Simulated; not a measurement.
# O3PbTi, PBEsol with spin-orbit coupling: a self-consistent calculation at fixed positions

Program: an electronic-structure code (development build), plane waves with its own PAW datasets. The cell is strained, with displaced atoms. It was generated, and needn't be a real material.

## Input

Lengths are in Å, energies in eV and positions fractional. Keys for the starting density, mixing and convergence are left out.

```yaml
crystal:
  lattice:
    - [3.88938218, -0.00155248, -0.00053929]
    - [-0.00155248, 3.88856771, 0.00032885]
    - [-0.00057118, 0.0003483, 4.11744423]
  atoms:
    - { symbol: O, position: [0.50028251, 0.00203302, 0.60398556] }
    - { symbol: O, position: [0.00108402, 0.51022409, 0.61661378] }
    - { symbol: O, position: [0.5046286, 0.49789092, 0.13715269] }
    - { symbol: Pb, position: [0.00476779, 0.99362712, 0.00315576] }
    - { symbol: Ti, position: [0.50784815, 0.50788697, 0.51835069], spin: 1, spin_axis: [-0.00014, 8.0e-05, 1.0] }
kpoints:
  mp_grid: { grid: [5, 5, 5], shift: [0.5, 0.5, 0.0] }
magnetization:
  noncollinear: true
  spin_orbit: true
scf:
  occupations: { method: fermi_dirac }
hamiltonian:
  pseudopotentials: { kind: paw_fr }
  xc: pbesol
basis:
  ecutwfc: 420
```

## Result

- Free energy: -15952.5211 eV per cell, -3190.5042 eV per atom (its zero depends on the PAW datasets)
- Energy extrapolated to zero smearing: -15952.5211 eV per cell
- Valence electrons: 44
- k-points at the start of the run: 125
- Spin: spinor wavefunctions, with every site's spin moment under 0.01 μB

Electrons near each atom are the smooth valence density's integral over a sphere (radii in Å: O 0.95, Pb 1.40, Ti 1.40). The spheres may overlap, only waves up to 11 Å⁻¹ are summed, and the values aren't ionic charges.

| Atom | Electrons |
|---|---|
| O 1 | 5.69 |
| O 2 | 5.68 |
| O 3 | 5.86 |
| Pb 4 | 11.86 |
| Ti 5 | 12.87 |

Long-wave Fourier components of the smooth valence density, as the integral over the cell of the density times exp(-iG·r), in electrons:

| h k l | d, Å | Re | Im |
|---|---|---|---|
| 0 0 1 | 4.117 | -3.80 | 3.49 |
| 1 0 0 | 3.889 | -4.33 | 0.27 |
| 0 1 0 | 3.889 | -4.32 | 0.99 |
| 1 0 -1 | 2.828 | 11.2 | -3.04 |
| 0 1 1 | 2.827 | 10.6 | 1.80 |
| 1 0 1 | 2.827 | 11.3 | 2.14 |
| 0 1 -1 | 2.827 | 11.0 | -2.33 |
| 1 -1 0 | 2.751 | 9.26 | -0.94 |
| 1 1 0 | 2.749 | 9.24 | -0.31 |
| 1 -1 -1 | 2.288 | 7.47 | 6.50 |
| 1 -1 1 | 2.287 | 7.54 | -7.07 |
| 1 1 -1 | 2.286 | 7.71 | 7.13 |
| 1 1 1 | 2.286 | 7.36 | -6.45 |
| 0 0 2 | 2.059 | 9.92 | -10.6 |

This state isn't known to be the ground state.
